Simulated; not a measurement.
# Br2Sm2Cu4O8, PBE: a self-consistent calculation at fixed positions

Program: an electronic-structure code (development build), plane waves with its own PAW datasets. The cell is disordered. It was generated, and needn't be a real material.

## Input

Lengths are in Å, energies in eV and positions fractional. Keys for the starting density, mixing and convergence are left out.

```yaml
crystal:
  lattice:
    - [5.735428, -0.352951, 0.274085]
    - [0.725743, 6.81486, 0.644579]
    - [0.096408, -0.155523, 6.155026]
  atoms:
    - { symbol: Br, position: [0.386453, 0.865271, 0.662416] }
    - { symbol: Br, position: [0.014358, 0.243969, 0.856112] }
    - { symbol: Sm, position: [0.711681, 0.134729, 0.287527] }
    - { symbol: Sm, position: [0.479282, 0.623314, 0.19529] }
    - { symbol: Cu, position: [0.825002, 0.747166, 0.688269] }
    - { symbol: Cu, position: [0.016282, 0.442841, 0.477589] }
    - { symbol: Cu, position: [0.069335, 0.880549, 0.001551] }
    - { symbol: Cu, position: [0.597401, 0.392144, 0.77661] }
    - { symbol: O, position: [0.943704, 0.577193, 0.095187] }
    - { symbol: O, position: [0.148488, 0.368184, 0.138396] }
    - { symbol: O, position: [0.676514, 0.986069, 0.897108] }
    - { symbol: O, position: [0.888138, 0.733636, 0.322851] }
    - { symbol: O, position: [0.221419, 0.178478, 0.356307] }
    - { symbol: O, position: [0.143354, 0.870036, 0.359558] }
    - { symbol: O, position: [0.313435, 0.247476, 0.617681] }
    - { symbol: O, position: [0.044765, 0.033752, 0.570395] }
kpoints:
  mp_grid: { grid: [3, 3, 3], shift: [0.0, 0.5, 0.5] }
magnetization:
  spin_polarized: false
scf:
  occupations: { method: fermi_dirac }
  lower_state_search: "off"
hamiltonian:
  pseudopotentials: { kind: paw }
  xc: pbe
basis:
  ecutwfc: 420
```

## Result

- Free energy: -53062.2681 eV per cell, -3316.3918 eV per atom (its zero depends on the PAW datasets)
- Energy extrapolated to zero smearing: -53061.3258 eV per cell
- Valence electrons: 170
- k-points at the start of the run: 14
- Spin: not polarised

Electrons near each atom are the smooth valence density's integral over a sphere (radii in Å: Br 1.40, Sm 1.40, Cu 1.40, O 0.95). The spheres may overlap, only waves up to 11 Å⁻¹ are summed, and the values aren't ionic charges.

| Atom | Electrons |
|---|---|
| Br 1 | 6.02 |
| Br 2 | 6.12 |
| Sm 3 | 13.54 |
| Sm 4 | 13.57 |
| Cu 5 | 18.20 |
| Cu 6 | 18.28 |
| Cu 7 | 18.27 |
| Cu 8 | 18.10 |
| O 9 | 5.40 |
| O 10 | 5.43 |
| O 11 | 5.40 |
| O 12 | 5.42 |
| O 13 | 5.37 |
| O 14 | 5.41 |
| O 15 | 5.42 |
| O 16 | 5.42 |

Long-wave Fourier components of the smooth valence density, as its integral over the cell times exp(-iG·r), in electrons:

| h k l | d, Å | Re | Im |
|---|---|---|---|
| 0 1 0 | 6.860 | -6.27 | 7.24 |
| 0 0 1 | 6.131 | -7.49 | 3.47 |
| 1 0 0 | 5.735 | 29.9 | 13.1 |
| 0 1 1 | 4.732 | 9.58 | 11.0 |
| 1 1 0 | 4.500 | 0.71 | 7.99 |
| 0 1 -1 | 4.426 | 9.47 | 13.4 |
| 1 0 1 | 4.323 | -24.6 | -6.96 |
| 1 -1 0 | 4.307 | 16.2 | -19.4 |
| 1 0 -1 | 4.065 | 8.25 | 8.15 |
| 1 1 1 | 3.799 | 30.0 | 4.37 |
| 1 -1 1 | 3.531 | 29.9 | 11.8 |
| 1 -1 -1 | 3.518 | -16.2 | -24.9 |
| 1 1 -1 | 3.477 | 31.1 | 10.2 |
| 0 2 0 | 3.430 | -5.40 | 23.2 |

This state isn't known to be the ground state.
